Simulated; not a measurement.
# O6W2, PBE +U: a self-consistent calculation at fixed positions

Program: an electronic-structure code (development build), plane waves with its own PAW datasets. The cell matches entry 1521534 of the Crystallography Open Database, at 1.000 times its volume per atom.

## Input

Lengths are in Å, energies in eV and positions fractional. Keys for the starting density, mixing and convergence are left out.

```yaml
crystal:
  lattice:
    - [5.558, 0.0, 0.0]
    - [0.0, 5.558, 0.0]
    - [0.0, 0.0, 3.745]
  atoms:
    - { symbol: O, position: [0.25, 0.25, 0.478] }
    - { symbol: O, position: [0.75, 0.75, 0.522] }
    - { symbol: W, position: [0.25, 0.25, 0.9271] }
    - { symbol: W, position: [0.75, 0.75, 0.0729] }
    - { symbol: O, position: [0.0, 0.0, 0.0] }
    - { symbol: O, position: [0.5, 0.0, 0.0] }
    - { symbol: O, position: [0.5, 0.5, 0.0] }
    - { symbol: O, position: [0.0, 0.5, 0.0] }
kpoints:
  mp_grid: { grid: [3, 3, 5], shift: [0.5, 0.5, 0.0] }
magnetization:
  spin_polarized: true
scf:
  occupations: { method: fermi_dirac }
hamiltonian:
  pseudopotentials: { kind: paw }
  xc: pbe
  hubbard:
    projectors: all-electron-ortho-atomic
    sites: [{ species: W, l: d, u_eff: 1.35 }]
    double_counting: amf
basis:
  ecutwfc: 420
```

## Result

- Free energy: -24175.6436 eV per cell, -3021.9554 eV per atom (its zero depends on the PAW datasets)
- Energy extrapolated to zero smearing: -24175.6432 eV per cell
- Valence electrons: 64
- k-points at the start of the run: 9
- Spin: collinear, with every site's spin moment under 0.01 μB

Electrons near each atom are the smooth valence density's integral over a sphere (radii in Å: O 0.95, W 1.40). The spheres may overlap, only waves up to 11 Å⁻¹ are summed, and the values aren't ionic charges.

| Atom | Electrons |
|---|---|
| O 1 | 5.93 |
| O 2 | 5.93 |
| W 3 | 13.45 |
| W 4 | 13.45 |
| O 5 | 5.70 |
| O 6 | 5.70 |
| O 7 | 5.70 |
| O 8 | 5.70 |

Long-wave Fourier components of the smooth valence density, as its integral over the cell times exp(-iG·r), in electrons:

| h k l | d, Å | Re | Im |
|---|---|---|---|
| 1 1 0 | 3.930 | -28.0 | 0.00 |
| 1 -1 0 | 3.930 | 28.0 | 0.00 |
| 0 0 1 | 3.745 | 25.7 | 0.00 |
| 0 1 1 | 3.106 | 5.31 | 0.00 |
| 0 1 -1 | 3.106 | -5.31 | 0.00 |
| 1 0 1 | 3.106 | 5.31 | 0.00 |
| 1 0 -1 | 3.106 | -5.31 | 0.00 |
| 0 2 0 | 2.779 | -4.47 | 0.00 |
| 2 0 0 | 2.779 | -4.47 | 0.00 |
| 1 1 1 | 2.711 | -3.00 | 0.00 |
| 1 1 -1 | 2.711 | -3.00 | 0.00 |
| 1 -1 1 | 2.711 | 3.00 | 0.00 |
| 1 -1 -1 | 2.711 | 3.00 | 0.00 |
| 0 2 1 | 2.232 | 12.1 | 0.00 |

This state isn't known to be the ground state.
